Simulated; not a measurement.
# Ni6Hg2Si4, a composed functional: a self-consistent calculation at fixed positions

Program: an electronic-structure code (development build), plane waves with its own PAW datasets. The cell is a known structure type with other elements put in, then strained and with its atoms displaced. It was generated, and needn't be a real material.

## Input

Lengths are in Å, energies in eV and positions fractional. Keys for the starting density, mixing and convergence are left out.

```yaml
crystal:
  lattice:
    - [0.027717, 3.292265, -0.01081]
    - [5.44882, -1.600562, 0.006637]
    - [1.86313, 0.046505, -9.163584]
  atoms:
    - { symbol: Ni, position: [0.229178, 0.4452, 0.753419] }
    - { symbol: Ni, position: [0.772877, 0.566947, 0.245283] }
    - { symbol: Ni, position: [0.50765, 0.981596, 0.695812] }
    - { symbol: Ni, position: [0.506272, 0.003222, 0.298832] }
    - { symbol: Ni, position: [0.653794, 0.282454, 0.982756] }
    - { symbol: Ni, position: [0.354249, 0.737232, 0.002525] }
    - { symbol: Hg, position: [0.132942, 0.283957, 0.483225] }
    - { symbol: Hg, position: [0.861102, 0.737378, 0.510133] }
    - { symbol: Si, position: [0.17, 0.326541, 0.180043] }
    - { symbol: Si, position: [0.868541, 0.702637, 0.808648] }
    - { symbol: Si, position: [0.007985, 0.039396, 0.88223] }
    - { symbol: Si, position: [0.965981, 0.942039, 0.127521] }
kpoints:
  mp_grid: { grid: [6, 4, 2], shift: [0.5, 0.5, 0.5] }
magnetization:
  spin_polarized: false
scf:
  occupations: { method: fermi_dirac }
  lower_state_search: "off"
hamiltonian:
  pseudopotentials: { kind: paw }
  xc: { exchange: r2scan, correlation: pbesol }
basis:
  ecutwfc: 500
```

## Result

- Free energy: -65347.1294 eV per cell, -5445.5941 eV per atom (its zero depends on the PAW datasets)
- Energy extrapolated to zero smearing: -65347.0456 eV per cell
- Valence electrons: 164
- k-points at the start of the run: 24
- Spin: not polarised

Electrons near each atom are the smooth valence density's integral over a sphere (radii in Å: Ni 1.38, Hg 1.40, Si 1.40). The spheres may overlap, only waves up to 11 Å⁻¹ are summed, and the values aren't ionic charges.

| Atom | Electrons |
|---|---|
| Ni 1 | 17.80 |
| Ni 2 | 17.94 |
| Ni 3 | 17.74 |
| Ni 4 | 17.69 |
| Ni 5 | 17.77 |
| Ni 6 | 17.89 |
| Hg 7 | 18.61 |
| Hg 8 | 18.65 |
| Si 9 | 3.87 |
| Si 10 | 4.10 |
| Si 11 | 4.20 |
| Si 12 | 4.18 |

Long-wave Fourier components of the smooth valence density, as its integral over the cell times exp(-iG·r), in electrons:

| h k l | d, Å | Re | Im |
|---|---|---|---|
| 0 0 1 | 9.164 | -5.36 | 0.59 |
| 0 1 0 | 5.353 | -4.23 | 3.84 |
| 0 1 1 | 5.083 | -2.06 | -0.82 |
| 0 0 2 | 4.582 | 3.00 | 2.90 |
| 0 1 -1 | 4.267 | -14.3 | 0.14 |
| 0 1 2 | 3.883 | 5.71 | -2.75 |
| 0 1 -2 | 3.182 | -11.8 | -0.01 |
| 1 0 0 | 3.160 | -19.5 | 2.00 |
| 1 -1 0 | 3.133 | -20.4 | 3.50 |
| 0 0 3 | 3.055 | 19.0 | 3.27 |
| 1 0 1 | 3.049 | 0.96 | -1.15 |
| 1 -1 -1 | 3.013 | -0.80 | -1.20 |
| 1 0 -1 | 2.929 | -43.7 | 0.63 |
| 1 -1 1 | 2.919 | -48.4 | -4.48 |

This state isn't known to be the ground state.
